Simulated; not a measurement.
# Ho4Ni7Tl, r2SCAN: a self-consistent calculation at fixed positions

Program: an electronic-structure code (development build), plane waves with its own PAW datasets. The cell is a crystal's, with a point defect. It was generated, and needn't be a real material.

## Input

Lengths are in Å, energies in eV and positions fractional. Keys for the starting density, mixing and convergence are left out.

```yaml
crystal:
  lattice:
    - [-3.69876, 7.467985, 3.785247]
    - [3.753685, 0.045557, 3.749058]
    - [3.733974, 3.718966, 0.065268]
  atoms:
    - { symbol: Ho, position: [0.00291, 0.018652, 0.993973] }
    - { symbol: Ho, position: [0.512017, 0.516087, 0.978851] }
    - { symbol: Ho, position: [0.128749, 0.388506, 0.220223] }
    - { symbol: Ho, position: [0.620946, 0.876006, 0.234258] }
    - { symbol: Ni, position: [0.309918, 0.956337, 0.616498] }
    - { symbol: Tl, position: [0.819146, 0.419496, 0.653055] }
    - { symbol: Ni, position: [0.059939, 0.66901, 0.633102] }
    - { symbol: Ni, position: [0.564625, 0.211695, 0.615836] }
    - { symbol: Ni, position: [0.306406, 0.927851, 0.148279] }
    - { symbol: Ni, position: [0.812987, 0.433161, 0.128327] }
    - { symbol: Ni, position: [0.320471, 0.423956, 0.61432] }
    - { symbol: Ni, position: [0.814332, 0.934764, 0.619177] }
kpoints:
  mp_grid: { grid: [2, 4, 4], shift: [0.5, 0.5, 0.5] }
magnetization:
  spin_polarized: false
scf:
  occupations: { method: fermi_dirac }
hamiltonian:
  pseudopotentials: { kind: paw }
  xc: r2scan
basis:
  ecutwfc: 500
```

## Result

- Free energy: -97689.7048 eV per cell, -8140.8087 eV per atom (its zero depends on the PAW datasets)
- Energy extrapolated to zero smearing: -97688.8644 eV per cell
- Valence electrons: 223
- k-points at the start of the run: 16
- Spin: not polarised

Electrons near each atom are the smooth valence density's integral over a sphere (radii in Å: Ho 1.40, Ni 1.38, Tl 1.40). The spheres may overlap, only waves up to 11 Å⁻¹ are summed, and the values aren't ionic charges.

| Atom | Electrons |
|---|---|
| Ho 1 | 19.05 |
| Ho 2 | 19.01 |
| Ho 3 | 18.99 |
| Ho 4 | 19.03 |
| Ni 5 | 17.49 |
| Tl 6 | 11.75 |
| Ni 7 | 17.63 |
| Ni 8 | 17.57 |
| Ni 9 | 17.53 |
| Ni 10 | 17.68 |
| Ni 11 | 17.56 |
| Ni 12 | 17.63 |

Long-wave Fourier components of the smooth valence density, as its integral over the cell times exp(-iG·r), in electrons:

| h k l | d, Å | Re | Im |
|---|---|---|---|
| 1 0 0 | 8.621 | -1.74 | -4.41 |
| 0 1 1 | 4.523 | -3.53 | -0.09 |
| 0 1 0 | 4.479 | 2.22 | -1.71 |
| 1 0 1 | 4.453 | 6.06 | 6.00 |
| 1 1 1 | 4.353 | -16.8 | -20.1 |
| 2 0 0 | 4.310 | -5.98 | 4.46 |
| 1 -1 0 | 4.282 | -6.08 | -6.65 |
| 0 0 1 | 4.252 | -4.70 | 7.44 |
| 1 -1 -1 | 3.730 | -4.12 | -3.90 |
| 1 1 0 | 3.724 | 0.53 | 2.91 |
| 2 0 1 | 3.714 | 0.41 | 2.10 |
| 2 1 1 | 3.459 | 5.25 | -9.69 |
| 2 -1 0 | 3.408 | -9.69 | 8.36 |
| 1 0 -1 | 3.389 | 4.24 | 6.98 |

This state isn't known to be the ground state.
